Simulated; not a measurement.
# K6P4Na2, BLYP: a self-consistent calculation at fixed positions

Program: an electronic-structure code (development build), plane waves with its own PAW datasets. The cell is a known structure type with other elements put in, then strained and with its atoms displaced. It was generated, and needn't be a real material.

## Input

Lengths are in Å, energies in eV and positions fractional. Keys for the starting density, mixing and convergence are left out.

```yaml
crystal:
  lattice:
    - [0.025165, 0.152139, 6.784795]
    - [6.658095, 0.199666, 0.025247]
    - [3.540129, 7.438689, -3.208793]
  atoms:
    - { symbol: K, position: [0.80395, 0.412112, 0.64614] }
    - { symbol: K, position: [0.158895, 0.591489, 0.345983] }
    - { symbol: K, position: [0.671999, 0.073092, 0.359393] }
    - { symbol: K, position: [0.320004, 0.933365, 0.644046] }
    - { symbol: P, position: [0.597237, 0.60575, 0.206729] }
    - { symbol: P, position: [0.405575, 0.37624, 0.809871] }
    - { symbol: P, position: [0.893577, 0.803467, 0.805586] }
    - { symbol: P, position: [0.106972, 0.194926, 0.195696] }
    - { symbol: Na, position: [0.254746, 0.99543, 0.993988] }
    - { symbol: Na, position: [0.765219, 0.996729, 0.008064] }
    - { symbol: K, position: [0.758543, 0.498578, 0.005539] }
    - { symbol: K, position: [0.2517, 0.50952, 0.99413] }
kpoints:
  mp_grid: { grid: [3, 3, 3], shift: [0.0, 0.5, 0.5] }
magnetization:
  spin_polarized: false
scf:
  occupations: { method: methfessel_paxton, width: 0.1338 }
  lower_state_search: "off"
hamiltonian:
  pseudopotentials: { kind: paw }
  xc: blyp
basis:
  ecutwfc: 420
```

## Result

- Free energy: -15276.3850 eV per cell, -1273.0321 eV per atom (its zero depends on the PAW datasets)
- Energy extrapolated to zero smearing: -15276.3769 eV per cell
- Valence electrons: 92
- k-points at the start of the run: 14
- Spin: not polarised

Electrons near each atom are the smooth valence density's integral over a sphere (radii in Å: K 1.40, P 1.39, Na 1.40). The spheres may overlap, only waves up to 11 Å⁻¹ are summed, and the values aren't ionic charges.

| Atom | Electrons |
|---|---|
| K 1 | 7.84 |
| K 2 | 7.84 |
| K 3 | 7.85 |
| K 4 | 7.84 |
| P 5 | 4.32 |
| P 6 | 4.32 |
| P 7 | 4.36 |
| P 8 | 4.33 |
| Na 9 | 8.35 |
| Na 10 | 8.34 |
| K 11 | 8.21 |
| K 12 | 8.20 |

Long-wave Fourier components of the smooth valence density, as its integral over the cell times exp(-iG·r), in electrons:

| h k l | d, Å | Re | Im |
|---|---|---|---|
| 0 0 1 | 7.399 | 19.3 | -0.38 |
| 1 0 0 | 6.272 | 0.32 | 0.61 |
| 0 1 1 | 6.205 | -1.62 | 1.28 |
| 1 0 -1 | 6.061 | 0.75 | 0.16 |
| 0 1 0 | 5.934 | -1.29 | 0.31 |
| 1 1 0 | 4.760 | 1.27 | 0.20 |
| 1 -1 -1 | 4.734 | 0.61 | 0.12 |
| 1 1 1 | 4.146 | 8.75 | 1.13 |
| 0 1 2 | 4.080 | 2.80 | -0.04 |
| 1 0 1 | 4.077 | 1.60 | -1.76 |
| 1 -1 -2 | 4.008 | 7.12 | 1.22 |
| 1 -1 0 | 3.968 | -9.46 | -2.22 |
| 1 0 -2 | 3.906 | -1.04 | -0.05 |
| 1 1 -1 | 3.874 | -9.05 | -0.39 |

This state isn't known to be the ground state.
